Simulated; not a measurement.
# LuGe6Mn6, r2SCAN: a self-consistent calculation at fixed positions

Program: an electronic-structure code (development build), plane waves with its own PAW datasets. The cell is a known structure type with other elements put in, then strained and with its atoms displaced. It was generated, and needn't be a real material.

## Input

Lengths are in Å, energies in eV and positions fractional. Keys for the starting density, mixing and convergence are left out.

```yaml
crystal:
  lattice:
    - [2.636949, 4.478439, -0.001547]
    - [-2.599903, 4.457051, -0.034016]
    - [0.050731, -0.03208, 8.31173]
  atoms:
    - { symbol: Lu, position: [0.018323, 0.981488, 0.996077] }
    - { symbol: Ge, position: [0.334247, 0.350917, 0.498293] }
    - { symbol: Ge, position: [0.644357, 0.716169, 0.489546] }
    - { symbol: Ge, position: [0.347894, 0.324375, 0.974167] }
    - { symbol: Ge, position: [0.678673, 0.669267, 0.990419] }
    - { symbol: Ge, position: [0.985823, 0.024533, 0.361941] }
    - { symbol: Ge, position: [0.000331, 0.987453, 0.659281] }
    - { symbol: Mn, position: [0.511003, 0.491461, 0.22782] }
    - { symbol: Mn, position: [0.520907, 0.029742, 0.255262] }
    - { symbol: Mn, position: [0.994455, 0.485746, 0.25934] }
    - { symbol: Mn, position: [0.01347, 0.479365, 0.741383] }
    - { symbol: Mn, position: [0.477617, 0.999523, 0.748798] }
    - { symbol: Mn, position: [0.549787, 0.509916, 0.732396] }
kpoints:
  mp_grid: { grid: [4, 4, 2], shift: [0.5, 0.5, 0.5] }
magnetization:
  spin_polarized: false
scf:
  occupations: { method: fermi_dirac }
  lower_state_search: "off"
hamiltonian:
  pseudopotentials: { kind: paw }
  xc: r2scan
basis:
  ecutwfc: 500
```

## Result

- Free energy: -63982.9589 eV per cell, -4921.7661 eV per atom (its zero depends on the PAW datasets)
- Energy extrapolated to zero smearing: -63982.6608 eV per cell
- Valence electrons: 199
- k-points at the start of the run: 16
- Spin: not polarised

Electrons near each atom are the smooth valence density's integral over a sphere (radii in Å: Lu 1.40, Ge 1.40, Mn 1.40). The spheres may overlap, only waves up to 11 Å⁻¹ are summed, and the values aren't ionic charges.

| Atom | Electrons |
|---|---|
| Lu 1 | 22.86 |
| Ge 2 | 13.11 |
| Ge 3 | 13.16 |
| Ge 4 | 13.21 |
| Ge 5 | 13.20 |
| Ge 6 | 13.04 |
| Ge 7 | 13.10 |
| Mn 8 | 14.70 |
| Mn 9 | 14.77 |
| Mn 10 | 14.66 |
| Mn 11 | 14.86 |
| Mn 12 | 14.92 |
| Mn 13 | 14.91 |

Long-wave Fourier components of the smooth valence density, as its integral over the cell times exp(-iG·r), in electrons:

| h k l | d, Å | Re | Im |
|---|---|---|---|
| 0 0 1 | 8.311 | 5.91 | 3.60 |
| 1 0 0 | 4.534 | -5.43 | 2.76 |
| 0 1 0 | 4.502 | -1.85 | -1.66 |
| 1 1 0 | 4.468 | -5.57 | -2.15 |
| 0 0 2 | 4.155 | -14.8 | 3.23 |
| 1 0 1 | 3.992 | 10.5 | -0.27 |
| 0 1 -1 | 3.983 | 9.27 | 0.27 |
| 1 0 -1 | 3.969 | 2.41 | -2.37 |
| 1 1 -1 | 3.948 | 2.76 | 0.20 |
| 0 1 1 | 3.934 | 1.96 | 1.77 |
| 1 1 1 | 3.922 | 14.7 | -1.25 |
| 0 1 -2 | 3.076 | 12.3 | 3.07 |
| 1 0 2 | 3.074 | 11.6 | -1.96 |
| 1 1 -2 | 3.055 | 14.0 | 12.7 |

This state isn't known to be the ground state.
